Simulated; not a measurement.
# Sb4Te8Ni8, r2SCAN: a self-consistent calculation at fixed positions

Program: an electronic-structure code (development build), plane waves with its own PAW datasets. The cell is a slab in vacuum. It was generated, and needn't be a real material.

## Input

Lengths are in Å, energies in eV and positions fractional. Keys for the starting density, mixing and convergence are left out.

```yaml
crystal:
  lattice:
    - [15.596499, 0.0, 0.0]
    - [0.079992, -3.840299, 0.0]
    - [0.0, 0.0, 22.60522209]
  atoms:
    - { symbol: Sb, position: [0.253388, 0.587996, 0.37751237] }
    - { symbol: Sb, position: [0.255307, 0.089929, 0.5231356] }
    - { symbol: Sb, position: [0.758281, 0.085843, 0.42647798] }
    - { symbol: Sb, position: [0.757709, 0.574099, 0.57286632] }
    - { symbol: Te, position: [0.586459, 0.584491, 0.37601931] }
    - { symbol: Te, position: [0.591517, 0.084968, 0.52391929] }
    - { symbol: Te, position: [0.089106, 0.086597, 0.42772334] }
    - { symbol: Te, position: [0.094594, 0.591186, 0.57596528] }
    - { symbol: Te, position: [0.912544, 0.57098, 0.37976023] }
    - { symbol: Te, position: [0.914551, 0.086275, 0.52358077] }
    - { symbol: Te, position: [0.413997, 0.096604, 0.42716052] }
    - { symbol: Te, position: [0.419674, 0.577214, 0.57410343] }
    - { symbol: Ni, position: [0.167386, 0.576434, 0.47488007] }
    - { symbol: Ni, position: [0.170056, 0.077415, 0.62248625] }
    - { symbol: Ni, position: [0.673425, 0.574748, 0.47702334] }
    - { symbol: Ni, position: [0.674342, 0.081174, 0.62147207] }
    - { symbol: Ni, position: [0.343236, 0.573538, 0.47633254] }
    - { symbol: Ni, position: [0.346617, 0.092424, 0.62379423] }
    - { symbol: Ni, position: [0.835838, 0.590344, 0.47737768] }
    - { symbol: Ni, position: [0.841269, 0.089873, 0.62398069] }
kpoints:
  mp_grid: { grid: [2, 5, 1], shift: [0.5, 0.5, 0.0] }
magnetization:
  spin_polarized: false
scf:
  occupations: { method: gaussian, width: 0.0382 }
  lower_state_search: "off"
hamiltonian:
  pseudopotentials: { kind: paw }
  xc: r2scan
efield:
  axis: 3
  dipole_correction: true
basis:
  ecutwfc: 500
```

## Result

- Free energy: -128712.5614 eV per cell, -6435.6281 eV per atom (its zero depends on the PAW datasets)
- Energy extrapolated to zero smearing: -128712.5542 eV per cell
- Valence electrons: 332
- k-points at the start of the run: 5
- Spin: not polarised

Electrons near each atom are the smooth valence density's integral over a sphere (radii in Å: Sb 1.40, Te 1.40, Ni 1.38). The spheres may overlap, only waves up to 11 Å⁻¹ are summed, and the values aren't ionic charges.

| Atom | Electrons |
|---|---|
| Sb 1 | 12.94 |
| Sb 2 | 13.21 |
| Sb 3 | 13.12 |
| Sb 4 | 13.28 |
| Te 5 | 13.94 |
| Te 6 | 14.13 |
| Te 7 | 14.06 |
| Te 8 | 14.15 |
| Te 9 | 14.00 |
| Te 10 | 14.16 |
| Te 11 | 14.09 |
| Te 12 | 14.15 |
| Ni 13 | 17.99 |
| Ni 14 | 17.49 |
| Ni 15 | 17.96 |
| Ni 16 | 17.46 |
| Ni 17 | 18.05 |
| Ni 18 | 17.44 |
| Ni 19 | 18.17 |
| Ni 20 | 17.45 |

Long-wave Fourier components of the smooth valence density, as its integral over the cell times exp(-iG·r), in electrons:

| h k l | d, Å | Re | Im |
|---|---|---|---|
| 0 0 1 | 22.605 | -285 | 14.3 |
| 1 0 0 | 15.593 | -0.15 | 1.42 |
| 1 0 1 | 12.836 | 0.53 | -1.01 |
| 1 0 -1 | 12.836 | -0.62 | -1.55 |
| 0 0 2 | 11.303 | 168 | -18.5 |
| 1 0 2 | 9.151 | -0.02 | 1.18 |
| 1 0 -2 | 9.151 | 0.77 | 0.93 |
| 2 0 0 | 7.797 | -67.1 | 7.66 |
| 0 0 3 | 7.535 | -40.8 | 7.93 |
| 2 0 1 | 7.370 | 55.6 | -23.5 |
| 2 0 -1 | 7.370 | 58.7 | 10.7 |
| 1 0 3 | 6.785 | -1.01 | -2.32 |
| 1 0 -3 | 6.785 | 0.35 | 0.06 |
| 2 0 2 | 6.418 | -31.9 | 25.0 |

This state isn't known to be the ground state.
